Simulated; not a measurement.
# HoGa, PBE: a self-consistent calculation at fixed positions

Program: an electronic-structure code (development build), plane waves with its own PAW datasets. The cell is a known structure type with other elements put in, then strained and with its atoms displaced. It was generated, and needn't be a real material.

## Input

Lengths are in Å, energies in eV and positions fractional. Keys for the starting density, mixing and convergence are left out.

```yaml
crystal:
  lattice:
    - [3.475244, -0.05951, -0.010855]
    - [-0.05951, 3.359131, -0.071468]
    - [-0.010855, -0.071468, 3.47801]
  atoms:
    - { symbol: Ho, position: [0.527798, 0.544693, 0.465277] }
    - { symbol: Ga, position: [0.960927, 0.984741, 0.027239] }
kpoints:
  mp_grid: { grid: [5, 5, 5], shift: [0.5, 0.0, 0.5] }
magnetization:
  spin_polarized: true
scf:
  occupations: { method: cold, width: 0.0123 }
hamiltonian:
  pseudopotentials: { kind: paw }
  xc: pbe
basis:
  ecutwfc: 420
```

## Result

- Free energy: -15102.8963 eV per cell, -7551.4481 eV per atom (its zero depends on the PAW datasets)
- Energy extrapolated to zero smearing: -15102.8963 eV per cell
- Valence electrons: 34
- k-points at the start of the run: 63
- Spin: collinear
- Total spin moment of the cell: about 3.7 μB

Electrons near each atom are the smooth valence density's integral over a sphere (radii in Å: Ho 1.40, Ga 1.40). The spheres may overlap, only waves up to 11 Å⁻¹ are summed, and the values aren't ionic charges. The spin moments are the program's own, from other spheres that don't overlap.

| Atom | Electrons | Spin moment, μB |
|---|---|---|
| Ho 1 | 19.07 | 3.60 |
| Ga 2 | 12.19 | -0.01 |

Long-wave Fourier components of the smooth valence density, as its integral over the cell times exp(-iG·r), in electrons:

| h k l | d, Å | Re | Im |
|---|---|---|---|
| 0 0 1 | 3.476 | -4.77 | -4.92 |
| 1 0 0 | 3.474 | -5.05 | 5.01 |
| 0 1 0 | 3.355 | -4.31 | 4.98 |
| 0 1 -1 | 2.466 | 17.9 | -3.38 |
| 1 0 -1 | 2.466 | 18.0 | -1.15 |
| 1 -1 0 | 2.457 | 19.4 | 2.43 |
| 1 0 1 | 2.448 | 19.4 | 1.10 |
| 1 1 0 | 2.372 | 17.4 | -2.27 |
| 0 1 1 | 2.365 | 18.9 | -1.28 |
| 1 -1 1 | 2.031 | -2.14 | -3.20 |
| 1 1 -1 | 1.992 | -1.40 | 9.20 |
| 1 -1 -1 | 1.982 | -2.79 | 3.19 |
| 1 1 1 | 1.928 | -2.18 | 3.24 |
| 0 0 2 | 1.738 | 12.8 | 1.20 |

This state isn't known to be the ground state. An open f shell has many self-consistent states, and a run often ends in a higher one.
